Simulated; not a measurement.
# Pd4Tb2, PBE: a self-consistent calculation at fixed positions

Program: an electronic-structure code (development build), plane waves with its own PAW datasets. The cell is a known structure type with other elements put in, then strained and with its atoms displaced. It was generated, and needn't be a real material.

## Input

Lengths are in Å, energies in eV and positions fractional. Keys for the starting density, mixing and convergence are left out.

```yaml
crystal:
  lattice:
    - [-0.100008, 3.92407, -0.060058]
    - [4.001836, -0.100008, 0.036851]
    - [1.890117, 2.011113, -6.285074]
  atoms:
    - { symbol: Pd, position: [0.412848, 0.425675, 0.171408] }
    - { symbol: Pd, position: [0.152928, 0.668058, 0.6738] }
    - { symbol: Pd, position: [0.350392, 0.83306, 0.332193] }
    - { symbol: Pd, position: [0.565245, 0.573202, 0.834967] }
    - { symbol: Tb, position: [0.008364, 0.013525, 0.999176] }
    - { symbol: Tb, position: [0.749057, 0.249923, 0.503376] }
kpoints:
  mp_grid: { grid: [5, 5, 3], shift: [0.5, 0.0, 0.0] }
magnetization:
  spin_polarized: false
scf:
  occupations: { method: gaussian, width: 0.1584 }
  lower_state_search: "off"
hamiltonian:
  pseudopotentials: { kind: paw }
  xc: pbe
basis:
  ecutwfc: 420
```

## Result

- Free energy: -47764.4164 eV per cell, -7960.7361 eV per atom (its zero depends on the PAW datasets)
- Energy extrapolated to zero smearing: -47763.9519 eV per cell
- Valence electrons: 110
- k-points at the start of the run: 38
- Spin: not polarised

Electrons near each atom are the smooth valence density's integral over a sphere (radii in Å: Pd 1.40, Tb 1.40). The spheres may overlap, only waves up to 11 Å⁻¹ are summed, and the values aren't ionic charges.

| Atom | Electrons |
|---|---|
| Pd 1 | 18.38 |
| Pd 2 | 18.40 |
| Pd 3 | 18.33 |
| Pd 4 | 18.45 |
| Tb 5 | 17.10 |
| Tb 6 | 17.08 |

Long-wave Fourier components of the smooth valence density, as its integral over the cell times exp(-iG·r), in electrons:

| h k l | d, Å | Re | Im |
|---|---|---|---|
| 0 0 1 | 6.271 | 0.46 | 0.40 |
| 0 1 0 | 3.828 | -10.6 | 8.73 |
| 0 1 1 | 3.789 | -9.13 | -10.2 |
| 1 0 1 | 3.773 | -8.55 | 9.00 |
| 1 0 0 | 3.709 | -10.6 | -10.7 |
| 0 0 2 | 3.135 | -1.46 | 0.61 |
| 0 1 -1 | 2.915 | 9.97 | 10.8 |
| 1 0 2 | 2.903 | 13.2 | 9.93 |
| 1 -1 0 | 2.871 | 0.06 | 1.92 |
| 0 1 2 | 2.864 | 12.5 | -13.4 |
| 1 0 -1 | 2.817 | 10.6 | -14.5 |
| 1 1 1 | 2.731 | -0.21 | 0.57 |
| 1 -1 1 | 2.646 | 43.2 | 0.40 |
| 1 -1 -1 | 2.577 | 37.9 | 1.47 |

This state isn't known to be the ground state.
